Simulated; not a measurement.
# K4O5Tl2Fe2, PBE: a self-consistent calculation at fixed positions

Program: an electronic-structure code (development build), plane waves with its own PAW datasets. The cell is a known structure type with other elements put in, then strained and with its atoms displaced. It was generated, and needn't be a real material.

## Input

Lengths are in Å, energies in eV and positions fractional. Keys for the starting density, mixing and convergence are left out.

```yaml
crystal:
  lattice:
    - [3.33854, 5.472795, 0.043678]
    - [3.439881, -5.535763, 0.019592]
    - [0.143369, -0.016709, -6.677773]
  atoms:
    - { symbol: K, position: [0.77938, 0.218965, 0.989958] }
    - { symbol: K, position: [0.231204, 0.790988, 0.991315] }
    - { symbol: O, position: [0.574055, 0.848728, 0.761123] }
    - { symbol: O, position: [0.139128, 0.423087, 0.243001] }
    - { symbol: O, position: [0.411791, 0.14599, 0.2269] }
    - { symbol: O, position: [0.852493, 0.571248, 0.772961] }
    - { symbol: Tl, position: [0.326944, 0.328804, 0.820056] }
    - { symbol: Tl, position: [0.689491, 0.660026, 0.180537] }
    - { symbol: Fe, position: [0.192925, 0.214684, 0.310223] }
    - { symbol: Fe, position: [0.828085, 0.81368, 0.688692] }
    - { symbol: O, position: [0.993112, 0.007545, 0.506158] }
    - { symbol: K, position: [0.251374, 0.751068, 0.506593] }
    - { symbol: K, position: [0.758809, 0.260116, 0.513203] }
kpoints:
  mp_grid: { grid: [3, 3, 3], shift: [0.5, 0.0, 0.0] }
magnetization:
  spin_polarized: false
scf:
  occupations: { method: fermi_dirac }
  lower_state_search: "off"
hamiltonian:
  pseudopotentials: { kind: paw }
  xc: pbe
basis:
  ecutwfc: 420
```

## Result

- Free energy: -40836.2537 eV per cell, -3141.2503 eV per atom (its zero depends on the PAW datasets)
- Energy extrapolated to zero smearing: -40835.9866 eV per cell
- Valence electrons: 124
- k-points at the start of the run: 14
- Spin: not polarised

Electrons near each atom are the smooth valence density's integral over a sphere (radii in Å: K 1.40, O 0.95, Tl 1.40, Fe 1.40). The spheres may overlap, only waves up to 11 Å⁻¹ are summed, and the values aren't ionic charges.

| Atom | Electrons |
|---|---|
| K 1 | 7.93 |
| K 2 | 7.94 |
| O 3 | 5.59 |
| O 4 | 5.74 |
| O 5 | 5.61 |
| O 6 | 5.63 |
| Tl 7 | 11.18 |
| Tl 8 | 11.18 |
| Fe 9 | 17.33 |
| Fe 10 | 17.05 |
| O 11 | 5.67 |
| K 12 | 7.91 |
| K 13 | 7.91 |

Long-wave Fourier components of the smooth valence density, as its integral over the cell times exp(-iG·r), in electrons:

| h k l | d, Å | Re | Im |
|---|---|---|---|
| 0 0 1 | 6.679 | -4.85 | 2.07 |
| 0 1 0 | 5.819 | 3.15 | -1.57 |
| 1 0 0 | 5.724 | 8.22 | -0.39 |
| 1 -1 0 | 5.503 | 22.9 | -0.74 |
| 0 1 1 | 4.415 | -31.1 | 2.88 |
| 1 0 1 | 4.363 | -32.3 | 0.79 |
| 0 1 -1 | 4.360 | 12.9 | -2.72 |
| 1 0 -1 | 4.330 | 9.79 | -0.27 |
| 1 -1 -1 | 4.257 | -7.70 | -0.87 |
| 1 -1 1 | 4.238 | -5.84 | -3.58 |
| 1 1 0 | 3.389 | -17.0 | 0.50 |
| 0 0 2 | 3.339 | -19.1 | -0.26 |
| 1 -2 0 | 3.252 | -0.76 | 2.24 |
| 2 -1 0 | 3.202 | 8.91 | 0.86 |

This state isn't known to be the ground state.
